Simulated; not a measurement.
# P8Pd8Sr4, r2SCAN: a self-consistent calculation at fixed positions

Program: an electronic-structure code (development build), plane waves with its own PAW datasets. The cell is disordered. It was generated, and needn't be a real material.

## Input

Lengths are in Å, energies in eV and positions fractional. Keys for the starting density, mixing and convergence are left out.

```yaml
crystal:
  lattice:
    - [7.014058, 0.969979, 0.508881]
    - [-0.21392, 7.794313, 0.348203]
    - [0.411559, 1.011466, 7.267978]
  atoms:
    - { symbol: P, position: [0.391019, 0.02834, 0.936639] }
    - { symbol: P, position: [0.73084, 0.506196, 0.347633] }
    - { symbol: P, position: [0.430371, 0.646299, 0.423638] }
    - { symbol: P, position: [0.984264, 0.229222, 0.618387] }
    - { symbol: P, position: [0.099046, 0.970296, 0.40148] }
    - { symbol: P, position: [0.262219, 0.202842, 0.421986] }
    - { symbol: P, position: [0.735205, 0.526455, 0.808994] }
    - { symbol: P, position: [0.964393, 0.63006, 0.54673] }
    - { symbol: Pd, position: [0.353716, 0.656859, 0.771677] }
    - { symbol: Pd, position: [0.813927, 0.186256, 0.36046] }
    - { symbol: Pd, position: [0.140547, 0.201716, 0.121248] }
    - { symbol: Pd, position: [0.216803, 0.773738, 0.170084] }
    - { symbol: Pd, position: [0.092768, 0.425066, 0.807108] }
    - { symbol: Pd, position: [0.832573, 0.807837, 0.271536] }
    - { symbol: Pd, position: [0.471066, 0.961066, 0.295384] }
    - { symbol: Pd, position: [0.078152, 0.916902, 0.746619] }
    - { symbol: Sr, position: [0.77972, 0.123937, 0.974099] }
    - { symbol: Sr, position: [0.677552, 0.889181, 0.659501] }
    - { symbol: Sr, position: [0.500204, 0.312881, 0.647014] }
    - { symbol: Sr, position: [0.457971, 0.432778, 0.130954] }
kpoints:
  mp_grid: { grid: [3, 3, 3], shift: [0.0, 0.0, 0.0] }
magnetization:
  spin_polarized: false
scf:
  occupations: { method: fermi_dirac }
  lower_state_search: "off"
hamiltonian:
  pseudopotentials: { kind: paw }
  xc: r2scan
basis:
  ecutwfc: 500
```

## Result

- Free energy: -76183.6236 eV per cell, -3809.1812 eV per atom (its zero depends on the PAW datasets)
- Energy extrapolated to zero smearing: -76183.4540 eV per cell
- Valence electrons: 224
- k-points at the start of the run: 14
- Spin: not polarised

Electrons near each atom are the smooth valence density's integral over a sphere (radii in Å: P 1.39, Pd 1.40, Sr 1.40). The spheres may overlap, only waves up to 11 Å⁻¹ are summed, and the values aren't ionic charges.

| Atom | Electrons |
|---|---|
| P 1 | 4.43 |
| P 2 | 4.57 |
| P 3 | 4.58 |
| P 4 | 4.66 |
| P 5 | 4.76 |
| P 6 | 4.80 |
| P 7 | 4.52 |
| P 8 | 4.41 |
| Pd 9 | 17.29 |
| Pd 10 | 17.45 |
| Pd 11 | 17.41 |
| Pd 12 | 17.26 |
| Pd 13 | 17.35 |
| Pd 14 | 17.34 |
| Pd 15 | 17.37 |
| Pd 16 | 17.28 |
| Sr 17 | 8.19 |
| Sr 18 | 8.20 |
| Sr 19 | 8.27 |
| Sr 20 | 8.20 |

Long-wave Fourier components of the smooth valence density, as the integral over the cell of the density times exp(-iG·r), in electrons:

| h k l | d, Å | Re | Im |
|---|---|---|---|
| 0 1 0 | 7.647 | 24.2 | 6.77 |
| 0 0 1 | 7.170 | -0.20 | -13.6 |
| 1 0 0 | 6.996 | 15.4 | -20.1 |
| 0 1 1 | 5.728 | -9.45 | -35.1 |
| 1 1 0 | 5.407 | 19.7 | -1.04 |
| 1 0 1 | 5.361 | 22.0 | -17.7 |
| 1 -1 0 | 4.948 | -3.90 | 20.4 |
| 1 1 1 | 4.851 | -6.23 | 6.11 |
| 0 1 -1 | 4.844 | -5.05 | 25.9 |
| 1 0 -1 | 4.716 | -9.43 | -33.3 |
| 1 -1 -1 | 4.106 | 11.1 | 3.97 |
| 1 -1 1 | 4.039 | -7.51 | 5.83 |
| 1 1 -1 | 3.928 | 7.31 | -13.7 |
| 0 2 0 | 3.824 | -16.8 | 12.3 |

This state isn't known to be the ground state.
